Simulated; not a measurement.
# Fe4C4O12, PBE +U: a self-consistent calculation at fixed positions

Program: an electronic-structure code (development build), plane waves with its own PAW datasets. The cell matches entry 9015885 of the Crystallography Open Database, at 1.049 times its volume per atom.

## Input

Lengths are in Å, energies in eV and positions fractional. Keys for the starting density, mixing and convergence are left out.

```yaml
crystal:
  lattice:
    - [2.20886192, -1.27528755, 8.48050571]
    - [-2.20886192, 1.27528755, 4.24025286]
    - [2.20886192, 3.82586264, 0.0]
  atoms:
    - { symbol: Fe, position: [0.0, 0.0, 0.0], spin: 4.0 }
    - { symbol: Fe, position: [0.5, 0.0, 0.5], spin: -4.0 }
    - { symbol: Fe, position: [0.0, 0.5, 0.5], spin: 4.0 }
    - { symbol: Fe, position: [0.5, 0.5, 0.0], spin: -4.0 }
    - { symbol: C, position: [0.25, 0.25, 0.0] }
    - { symbol: C, position: [0.75, 0.25, 0.5] }
    - { symbol: C, position: [0.25, 0.75, 0.5] }
    - { symbol: C, position: [0.75, 0.75, 0.0] }
    - { symbol: O, position: [0.3943, 0.9614, 0.1443] }
    - { symbol: O, position: [0.8943, 0.9614, 0.6443] }
    - { symbol: O, position: [0.1057, 0.5386, 0.1443] }
    - { symbol: O, position: [0.6057, 0.5386, 0.6443] }
    - { symbol: O, position: [0.25, 0.25, 0.7114] }
    - { symbol: O, position: [0.75, 0.25, 0.2114] }
    - { symbol: O, position: [0.1057, 0.0386, 0.3557] }
    - { symbol: O, position: [0.6057, 0.0386, 0.8557] }
    - { symbol: O, position: [0.3943, 0.4614, 0.3557] }
    - { symbol: O, position: [0.8943, 0.4614, 0.8557] }
    - { symbol: O, position: [0.25, 0.75, 0.7886] }
    - { symbol: O, position: [0.75, 0.75, 0.2886] }
kpoints:
  mp_grid: { grid: [3, 5, 4], shift: [0.5, 0.5, 0.0] }
magnetization:
  spin_polarized: true
scf:
  occupations: { method: fermi_dirac }
hamiltonian:
  pseudopotentials: { kind: paw }
  xc: pbe
  hubbard:
    projectors: all-electron-ortho-atomic
    sites:
      - { species: Fe, l: d, u_eff: 3.47 }
      - { species: O, l: p, u_eff: 3.23 }
basis:
  ecutwfc: 420
```

## Result

- Free energy: -25700.1391 eV per cell, -1285.0070 eV per atom (its zero depends on the PAW datasets)
- Energy extrapolated to zero smearing: -25700.1391 eV per cell
- Valence electrons: 152
- k-points at the start of the run: 24
- Spin: collinear, with every site's spin moment under 0.01 μB

Electrons near each atom are the smooth valence density's integral over a sphere (radii in Å: Fe 1.40, C 1.06, O 0.95). The spheres may overlap, only waves up to 11 Å⁻¹ are summed, and the values aren't ionic charges.

| Atom | Electrons |
|---|---|
| Fe 1 | 17.14 |
| Fe 2 | 17.14 |
| Fe 3 | 17.14 |
| Fe 4 | 17.14 |
| C 5 | 6.08 |
| C 6 | 6.08 |
| C 7 | 6.08 |
| C 8 | 6.08 |
| O 9 | 6.13 |
| O 10 | 6.13 |
| O 11 | 6.13 |
| O 12 | 6.13 |
| O 13 | 6.13 |
| O 14 | 6.13 |
| O 15 | 6.13 |
| O 16 | 6.13 |
| O 17 | 6.13 |
| O 18 | 6.13 |
| O 19 | 6.13 |
| O 20 | 6.13 |

Long-wave Fourier components of the smooth valence density, as its integral over the cell times exp(-iG·r), in electrons:

| h k l | d, Å | Re | Im |
|---|---|---|---|
| 1 1 -1 | 3.279 | 29.3 | 0.00 |
| 1 1 1 | 3.279 | 29.3 | 0.00 |
| 2 0 0 | 3.279 | 29.3 | 0.00 |
| 3 1 1 | 2.446 | 54.1 | 0.00 |
| 3 1 -1 | 2.446 | 54.1 | 0.00 |
| 2 2 0 | 2.446 | 54.1 | 0.00 |
| 0 0 2 | 2.209 | 23.2 | 0.00 |
| 1 -1 1 | 2.209 | 23.2 | 0.00 |
| 1 -1 -1 | 2.209 | 23.2 | 0.00 |
| 4 2 0 | 2.120 | -8.82 | 0.00 |
| 2 1 2 | 1.959 | 28.6 | 0.00 |
| 2 1 -2 | 1.959 | -28.6 | 0.00 |
| 1 2 1 | 1.959 | -28.6 | 0.00 |
| 1 2 -1 | 1.959 | 28.6 | 0.00 |

This state isn't known to be the ground state.
